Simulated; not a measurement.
# CsHgF3Lu2Sn6, PBE: a self-consistent calculation at fixed positions

Program: an electronic-structure code (development build), plane waves with its own PAW datasets. The cell is a stack of two films. It was generated, and needn't be a real material.

## Input

Lengths are in Å, energies in eV and positions fractional. Keys for the starting density, mixing and convergence are left out.

```yaml
crystal:
  lattice:
    - [4.607242, -0.000476, 0.062276]
    - [0.000476, -4.625376, -0.120526]
    - [0.193349, 0.374196, 14.205246]
  atoms:
    - { symbol: Cs, position: [0.208265, 0.952222, 0.234557] }
    - { symbol: Hg, position: [0.693289, 0.480602, 0.090023] }
    - { symbol: F, position: [0.165965, 0.5142, 0.069111] }
    - { symbol: F, position: [0.647694, 0.427485, 0.239548] }
    - { symbol: F, position: [0.690828, 0.982292, 0.079409] }
    - { symbol: Lu, position: [0.733765, 0.280181, 0.447159] }
    - { symbol: Lu, position: [0.722774, 0.247775, 0.753198] }
    - { symbol: Sn, position: [0.227189, 0.767084, 0.430495] }
    - { symbol: Sn, position: [0.176721, 0.740051, 0.752148] }
    - { symbol: Sn, position: [0.267335, 0.240538, 0.588288] }
    - { symbol: Sn, position: [0.256292, 0.237497, 0.926417] }
    - { symbol: Sn, position: [0.692368, 0.747833, 0.600133] }
    - { symbol: Sn, position: [0.78155, 0.770247, 0.933671] }
kpoints:
  mp_grid: { grid: [4, 4, 2], shift: [0.0, 0.5, 0.5] }
magnetization:
  spin_polarized: false
scf:
  occupations: { method: fermi_dirac }
  lower_state_search: "off"
hamiltonian:
  pseudopotentials: { kind: paw }
  xc: pbe
basis:
  ecutwfc: 420
```

## Result

- Free energy: -87520.1460 eV per cell, -6732.3189 eV per atom (its zero depends on the PAW datasets)
- Energy extrapolated to zero smearing: -87520.0541 eV per cell
- Valence electrons: 184
- k-points at the start of the run: 16
- Spin: not polarised

Electrons near each atom are the smooth valence density's integral over a sphere (radii in Å: Cs 1.40, Hg 1.40, F 0.96, Lu 1.40, Sn 1.40). The spheres may overlap, only waves up to 11 Å⁻¹ are summed, and the values aren't ionic charges.

| Atom | Electrons |
|---|---|
| Cs 1 | 6.74 |
| Hg 2 | 18.67 |
| F 3 | 6.69 |
| F 4 | 6.66 |
| F 5 | 6.69 |
| Lu 6 | 22.83 |
| Lu 7 | 22.83 |
| Sn 8 | 12.31 |
| Sn 9 | 12.28 |
| Sn 10 | 12.34 |
| Sn 11 | 12.15 |
| Sn 12 | 12.33 |
| Sn 13 | 12.21 |

Long-wave Fourier components of the smooth valence density, as its integral over the cell times exp(-iG·r), in electrons:

| h k l | d, Å | Re | Im |
|---|---|---|---|
| 0 0 1 | 14.187 | -2.58 | 19.0 |
| 0 0 2 | 7.093 | 18.0 | -8.39 |
| 0 0 3 | 4.729 | -8.91 | -34.7 |
| 0 1 0 | 4.621 | -17.0 | -21.4 |
| 1 0 0 | 4.606 | -9.78 | 35.2 |
| 0 1 -1 | 4.463 | -15.2 | -1.14 |
| 1 0 1 | 4.416 | 2.37 | 8.38 |
| 1 0 -1 | 4.346 | 1.95 | -0.23 |
| 0 1 1 | 4.327 | -3.13 | 19.5 |
| 0 1 -2 | 3.968 | -11.3 | -11.2 |
| 1 0 2 | 3.912 | 7.83 | 12.6 |
| 1 0 -2 | 3.816 | -10.0 | -6.93 |
| 0 1 2 | 3.782 | -0.86 | 13.8 |
| 0 0 4 | 3.547 | 11.2 | 11.7 |

This state isn't known to be the ground state.
